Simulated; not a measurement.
# Si4As4Ta4, r2SCAN: a self-consistent calculation at fixed positions

Program: an electronic-structure code (development build), plane waves with its own PAW datasets. The cell is strained, with displaced atoms. It was generated, and needn't be a real material.

## Input

Lengths are in Å, energies in eV and positions fractional. Keys for the starting density, mixing and convergence are left out.

```yaml
crystal:
  lattice:
    - [6.859097, -0.00458, -0.038677]
    - [-0.00229, 3.446505, 0.044836]
    - [-0.043424, 0.100678, 7.887698]
  atoms:
    - { symbol: Si, position: [0.025535, 0.055372, 0.960733] }
    - { symbol: Si, position: [0.477016, 0.985625, 0.007799] }
    - { symbol: Si, position: [0.24695, 0.43518, 0.048689] }
    - { symbol: Si, position: [0.72566, 0.496177, 0.036504] }
    - { symbol: As, position: [0.244212, 0.006501, 0.648155] }
    - { symbol: As, position: [0.73367, 0.105566, 0.597409] }
    - { symbol: As, position: [0.962797, 0.455942, 0.409103] }
    - { symbol: As, position: [0.475078, 0.487858, 0.397604] }
    - { symbol: Ta, position: [0.230941, 0.053319, 0.297985] }
    - { symbol: Ta, position: [0.759349, 0.994117, 0.238428] }
    - { symbol: Ta, position: [0.032066, 0.476912, 0.74081] }
    - { symbol: Ta, position: [0.54428, 0.563792, 0.722862] }
kpoints:
  mp_grid: { grid: [3, 5, 3], shift: [0.0, 0.0, 0.0] }
magnetization:
  spin_polarized: false
scf:
  occupations: { method: methfessel_paxton, width: 0.0334 }
  lower_state_search: "off"
hamiltonian:
  pseudopotentials: { kind: paw }
  xc: r2scan
basis:
  ecutwfc: 500
```

## Result

- Free energy: -61789.9720 eV per cell, -5149.1643 eV per atom (its zero depends on the PAW datasets)
- Energy extrapolated to zero smearing: -61789.9721 eV per cell
- Valence electrons: 128
- k-points at the start of the run: 23
- Spin: not polarised

Electrons near each atom are the smooth valence density's integral over a sphere (radii in Å: Si 1.40, As 1.40, Ta 1.40). The spheres may overlap, only waves up to 11 Å⁻¹ are summed, and the values aren't ionic charges.

| Atom | Electrons |
|---|---|
| Si 1 | 4.04 |
| Si 2 | 3.84 |
| Si 3 | 4.11 |
| Si 4 | 3.96 |
| As 5 | 14.70 |
| As 6 | 14.74 |
| As 7 | 14.63 |
| As 8 | 14.52 |
| Ta 9 | 11.54 |
| Ta 10 | 11.57 |
| Ta 11 | 11.77 |
| Ta 12 | 11.50 |

Long-wave Fourier components of the smooth valence density, as its integral over the cell times exp(-iG·r), in electrons:

| h k l | d, Å | Re | Im |
|---|---|---|---|
| 0 0 1 | 7.885 | -35.0 | 2.56 |
| 1 0 0 | 6.859 | 0.73 | 0.89 |
| 1 0 -1 | 5.204 | -2.21 | -0.94 |
| 1 0 1 | 5.147 | 3.83 | -1.12 |
| 0 0 2 | 3.943 | -16.5 | -1.88 |
| 0 1 0 | 3.446 | -1.65 | -12.6 |
| 1 0 -2 | 3.435 | -6.17 | 2.29 |
| 2 0 0 | 3.429 | -3.06 | -3.34 |
| 1 0 2 | 3.402 | 3.70 | 8.31 |
| 0 1 1 | 3.188 | 2.28 | 6.89 |
| 2 0 -1 | 3.158 | -13.2 | -4.93 |
| 2 0 1 | 3.132 | 10.8 | -2.11 |
| 0 1 -1 | 3.128 | 5.61 | 8.69 |
| 1 -1 0 | 3.080 | -1.69 | 2.46 |

This state isn't known to be the ground state.
